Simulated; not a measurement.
# Hf3IrC4, LDA +U with spin-orbit coupling: a self-consistent calculation at fixed positions

Program: an electronic-structure code (development build), plane waves with its own PAW datasets. The cell is a known structure type with other elements put in, then strained and with its atoms displaced. It was generated, and needn't be a real material.

## Input

Lengths are in Å, energies in eV and positions fractional. Keys for the starting density, mixing and convergence are left out.

```yaml
crystal:
  lattice:
    - [7.3e-05, 4.562999, 0.000171]
    - [3.388945, 5.4e-05, -0.000218]
    - [1.694914, 2.28129, -6.293359]
  atoms:
    - { symbol: Hf, position: [0.502867, 0.988698, 0.00681] }
    - { symbol: Hf, position: [0.191573, 0.196631, 0.631829] }
    - { symbol: Hf, position: [0.79901, 0.83261, 0.371499] }
    - { symbol: Ir, position: [0.000421, 0.483565, 0.031144], spin: 1, spin_axis: [0.24545, 0.33037, -0.91138] }
    - { symbol: C, position: [0.526116, 0.358485, 0.258385] }
    - { symbol: C, position: [0.196125, 0.354608, 0.258334] }
    - { symbol: C, position: [0.473082, 0.642997, 0.747441] }
    - { symbol: C, position: [0.798457, 0.629179, 0.744093] }
kpoints:
  mp_grid: { grid: [4, 6, 3], shift: [0.5, 0.0, 0.0] }
magnetization:
  noncollinear: true
  spin_orbit: true
scf:
  occupations: { method: fermi_dirac }
hamiltonian:
  pseudopotentials: { kind: paw_fr }
  xc: lda
  hubbard:
    projectors: all-electron-ortho-atomic
    sites: [{ species: Ir, l: d, u: 4.53, j: 0.42 }]
basis:
  ecutwfc: 420
```

## Result

- Free energy: -59149.6480 eV per cell, -7393.7060 eV per atom (its zero depends on the PAW datasets)
- Energy extrapolated to zero smearing: -59149.5952 eV per cell
- Valence electrons: 111
- k-points at the start of the run: 72
- Spin: spinor wavefunctions, with every site's spin moment under 0.01 μB

Electrons near each atom are the smooth valence density's integral over a sphere (radii in Å: Hf 1.40, Ir 1.40, C 1.06). The spheres may overlap, only waves up to 11 Å⁻¹ are summed, and the values aren't ionic charges.

| Atom | Electrons |
|---|---|
| Hf 1 | 24.25 |
| Hf 2 | 24.12 |
| Hf 3 | 24.27 |
| Ir 4 | 16.54 |
| C 5 | 4.12 |
| C 6 | 4.17 |
| C 7 | 4.06 |
| C 8 | 4.03 |

Eigenvalues of the Hubbard occupation matrices (spin and orbital together):

- Ir 4 5d: 0.57 0.57 0.78 0.78 0.83 0.83 0.88 0.88 0.89 0.89

Long-wave Fourier components of the smooth valence density, as its integral over the cell times exp(-iG·r), in electrons:

| h k l | d, Å | Re | Im |
|---|---|---|---|
| 0 0 1 | 6.293 | 5.47 | -3.57 |
| 1 0 0 | 4.290 | 1.88 | 0.80 |
| 1 0 1 | 4.290 | 6.60 | -1.01 |
| 0 1 1 | 3.272 | 14.1 | 0.00 |
| 0 1 0 | 3.272 | 16.4 | -1.36 |
| 0 0 2 | 3.147 | 15.4 | -5.23 |
| 1 0 -1 | 3.089 | -36.2 | 0.34 |
| 1 0 2 | 3.088 | -38.7 | -2.64 |
| 1 1 1 | 2.721 | 11.6 | -1.62 |
| 1 -1 0 | 2.721 | 11.1 | 6.27 |
| 0 1 2 | 2.636 | -16.3 | 5.60 |
| 0 1 -1 | 2.636 | -16.0 | 1.96 |
| 1 -1 -1 | 2.497 | -45.7 | -2.78 |
| 1 1 2 | 2.497 | -42.0 | 4.72 |

This state isn't known to be the ground state.
